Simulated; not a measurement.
# C4O4, PBE: a self-consistent calculation at fixed positions

Program: an electronic-structure code (development build), plane waves with its own PAW datasets. The cell is strained, with displaced atoms. It was generated, and needn't be a real material.

## Input

Lengths are in Å, energies in eV and positions fractional. Keys for the starting density, mixing and convergence are left out.

```yaml
crystal:
  lattice:
    - [5.6026282, 0.03491392, 0.095249]
    - [0.03491392, 5.41795518, 0.10511196]
    - [0.095249, 0.10511196, 5.55582361]
  atoms:
    - { symbol: C, position: [0.95376361, 0.96091738, 0.96508046] }
    - { symbol: C, position: [0.54569984, 0.04266936, 0.46924772] }
    - { symbol: C, position: [0.44785583, 0.54031217, 0.03544667] }
    - { symbol: C, position: [0.04561551, 0.45967669, 0.52889749] }
    - { symbol: O, position: [0.06150488, 0.05676939, 0.06738467] }
    - { symbol: O, position: [0.43154789, 0.93166983, 0.5668687] }
    - { symbol: O, position: [0.57221081, 0.43280232, 0.92384259] }
    - { symbol: O, position: [0.93720238, 0.56846236, 0.42444836] }
kpoints:
  mp_grid: { grid: [3, 4, 3], shift: [0.0, 0.0, 0.0] }
magnetization:
  spin_polarized: false
scf:
  occupations: { method: cold, width: 0.0183 }
  lower_state_search: "off"
hamiltonian:
  pseudopotentials: { kind: paw }
  xc: pbe
basis:
  ecutwfc: 420
```

## Result

- Free energy: -3262.9264 eV per cell, -407.8658 eV per atom (its zero depends on the PAW datasets)
- Energy extrapolated to zero smearing: -3262.9264 eV per cell
- Valence electrons: 40
- k-points at the start of the run: 19
- Spin: not polarised

Electrons near each atom are the smooth valence density's integral over a sphere (radii in Å: C 1.06, O 0.95). The spheres may overlap, only waves up to 11 Å⁻¹ are summed, and the values aren't ionic charges.

| Atom | Electrons |
|---|---|
| C 1 | 5.51 |
| C 2 | 5.46 |
| C 3 | 4.95 |
| C 4 | 5.41 |
| O 5 | 6.27 |
| O 6 | 6.25 |
| O 7 | 6.07 |
| O 8 | 6.23 |

Long-wave Fourier components of the smooth valence density, as its integral over the cell times exp(-iG·r), in electrons:

| h k l | d, Å | Re | Im |
|---|---|---|---|
| 1 0 0 | 5.600 | 0.30 | 0.07 |
| 0 0 1 | 5.550 | -0.09 | -0.03 |
| 0 1 0 | 5.415 | 0.15 | 0.30 |
| 1 0 1 | 4.010 | 0.21 | -5.21 |
| 0 1 1 | 3.952 | 0.48 | -4.06 |
| 1 1 0 | 3.916 | 0.43 | -3.67 |
| 1 0 -1 | 3.877 | 0.47 | 5.84 |
| 1 -1 0 | 3.870 | -0.27 | -4.26 |
| 0 1 -1 | 3.804 | -0.14 | -4.18 |
| 1 1 1 | 3.279 | 22.8 | 1.47 |
| 1 -1 -1 | 3.180 | 21.7 | 0.51 |
| 1 -1 1 | 3.169 | 21.8 | -0.80 |
| 1 1 -1 | 3.125 | 21.5 | -1.19 |
| 2 0 0 | 2.800 | 17.6 | 0.05 |

This state isn't known to be the ground state.
